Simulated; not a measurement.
# ErBi2O4Br, PBE: a self-consistent calculation at fixed positions

Program: an electronic-structure code (development build), plane waves with its own PAW datasets. The cell is a known structure type with other elements put in, at an estimated volume. It was generated, and needn't be a real material.

## Input

Lengths are in Å, energies in eV and positions fractional. Keys for the starting density, mixing and convergence are left out.

```yaml
crystal:
  lattice:
    - [3.90066348, 0.0, 0.0]
    - [0.0, 3.90066348, 0.0]
    - [0.0, 0.0, 9.262146]
  atoms:
    - { symbol: Er, position: [0.0, 0.0, 0.0], spin: 3.0 }
    - { symbol: Bi, position: [0.5, 0.5, 0.7293], spin: 0.0 }
    - { symbol: Bi, position: [0.5, 0.5, 0.2707], spin: 0.0 }
    - { symbol: O, position: [0.5, 0.0, 0.854], spin: 0.0 }
    - { symbol: O, position: [0.0, 0.5, 0.854], spin: 0.0 }
    - { symbol: O, position: [0.5, 0.0, 0.146], spin: 0.0 }
    - { symbol: O, position: [0.0, 0.5, 0.146], spin: 0.0 }
    - { symbol: Br, position: [0.0, 0.0, 0.5], spin: 0.0 }
kpoints:
  mp_grid: { grid: [5, 5, 2], shift: [0.0, 0.0, 0.5] }
magnetization:
  spin_polarized: true
scf:
  occupations: { method: methfessel_paxton, width: 0.2656 }
hamiltonian:
  pseudopotentials: { kind: paw }
  xc: pbe
basis:
  ecutwfc: 420
```

## Result

- Free energy: -41938.4829 eV per cell, -5242.3104 eV per atom (its zero depends on the PAW datasets)
- Energy extrapolated to zero smearing: -41938.4851 eV per cell
- Valence electrons: 83
- k-points at the start of the run: 25 (the crystal's symmetry wasn't imposed)
- Spin: collinear
- Total spin moment of the cell: about 3.0 μB

Electrons near each atom are the smooth valence density's integral over a sphere (radii in Å: Er 1.40, Bi 1.40, O 0.95, Br 1.40). The spheres may overlap, only waves up to 11 Å⁻¹ are summed, and the values aren't ionic charges. The spin moments are the program's own, from other spheres that don't overlap.

| Atom | Electrons | Spin moment, μB |
|---|---|---|
| Er 1 | 19.91 | 2.88 |
| Bi 2 | 12.69 | 0.00 |
| Bi 3 | 12.69 | 0.00 |
| O 4 | 5.68 | 0.02 |
| O 5 | 5.67 | 0.03 |
| O 6 | 5.68 | 0.02 |
| O 7 | 5.67 | 0.03 |
| Br 8 | 6.07 | 0.00 |

Long-wave Fourier components of the smooth valence density, as its integral over the cell times exp(-iG·r), in electrons:

| h k l | d, Å | Re | Im |
|---|---|---|---|
| 0 0 1 | 9.262 | 25.0 | 0.00 |
| 0 0 2 | 4.631 | -4.04 | 0.00 |
| 0 1 0 | 3.901 | 1.30 | 0.00 |
| 1 0 0 | 3.901 | 1.30 | 0.00 |
| 0 1 1 | 3.595 | 14.7 | 0.00 |
| 0 1 -1 | 3.595 | 14.7 | 0.00 |
| 1 0 1 | 3.595 | 14.7 | 0.00 |
| 1 0 -1 | 3.595 | 14.7 | 0.00 |
| 0 0 3 | 3.087 | 0.78 | 0.00 |
| 0 1 2 | 2.983 | 32.3 | 0.00 |
| 0 1 -2 | 2.983 | 32.3 | 0.00 |
| 1 0 2 | 2.983 | 32.3 | 0.00 |
| 1 0 -2 | 2.983 | 32.3 | 0.00 |
| 1 1 0 | 2.758 | 13.2 | 0.00 |

This state isn't known to be the ground state. An open f shell has many self-consistent states, and a run often ends in a higher one.
